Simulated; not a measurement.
# Ag2Ti2, PBE: a self-consistent calculation at fixed positions

Program: an electronic-structure code (development build), plane waves with its own PAW datasets. The cell is a slab in vacuum. It was generated, and needn't be a real material.

## Input

Lengths are in Å, energies in eV and positions fractional. Keys for the starting density, mixing and convergence are left out.

```yaml
crystal:
  lattice:
    - [2.937326, 0.0, 0.0]
    - [-0.004145, -4.149271, 0.0]
    - [0.0, 0.0, 14.440367]
  atoms:
    - { symbol: Ag, position: [0.083649, 0.926975, 0.162557] }
    - { symbol: Ag, position: [0.082986, 0.033485, 0.369285] }
    - { symbol: Ti, position: [0.523811, 0.48877, 0.058322] }
    - { symbol: Ti, position: [0.388061, 0.514372, 0.252745] }
kpoints:
  mp_grid: { grid: [6, 4, 1], shift: [0.0, 0.0, 0.0] }
magnetization:
  spin_polarized: false
scf:
  occupations: { method: fermi_dirac }
  lower_state_search: "off"
hamiltonian:
  pseudopotentials: { kind: paw }
  xc: pbe
basis:
  ecutwfc: 420
```

## Result

- Free energy: -20176.7887 eV per cell, -5044.1972 eV per atom (its zero depends on the PAW datasets)
- Energy extrapolated to zero smearing: -20176.6612 eV per cell
- Valence electrons: 62
- k-points at the start of the run: 14
- Spin: not polarised

Electrons near each atom are the smooth valence density's integral over a sphere (radii in Å: Ag 1.40, Ti 1.40). The spheres may overlap, only waves up to 11 Å⁻¹ are summed, and the values aren't ionic charges.

| Atom | Electrons |
|---|---|
| Ag 1 | 18.30 |
| Ag 2 | 17.98 |
| Ti 3 | 10.63 |
| Ti 4 | 10.88 |

Long-wave Fourier components of the smooth valence density, as its integral over the cell times exp(-iG·r), in electrons:

| h k l | d, Å | Re | Im |
|---|---|---|---|
| 0 0 1 | 14.440 | 7.71 | -45.4 |
| 0 0 2 | 7.220 | -12.1 | -5.08 |
| 0 0 3 | 4.814 | 1.21 | -10.3 |
| 0 1 0 | 4.149 | 10.5 | 3.75 |
| 0 1 1 | 3.988 | -6.96 | -5.08 |
| 0 1 -1 | 3.988 | -14.8 | 15.1 |
| 0 0 4 | 3.610 | -13.4 | 0.56 |
| 0 1 2 | 3.598 | 3.53 | 4.10 |
| 0 1 -2 | 3.598 | -12.7 | -11.7 |
| 0 1 3 | 3.143 | -7.66 | -17.6 |
| 0 1 -3 | 3.143 | -2.81 | 1.43 |
| 1 0 0 | 2.937 | 9.19 | -16.0 |
| 0 0 5 | 2.888 | 9.18 | 7.55 |
| 1 0 1 | 2.878 | -21.8 | -7.03 |

This state isn't known to be the ground state.
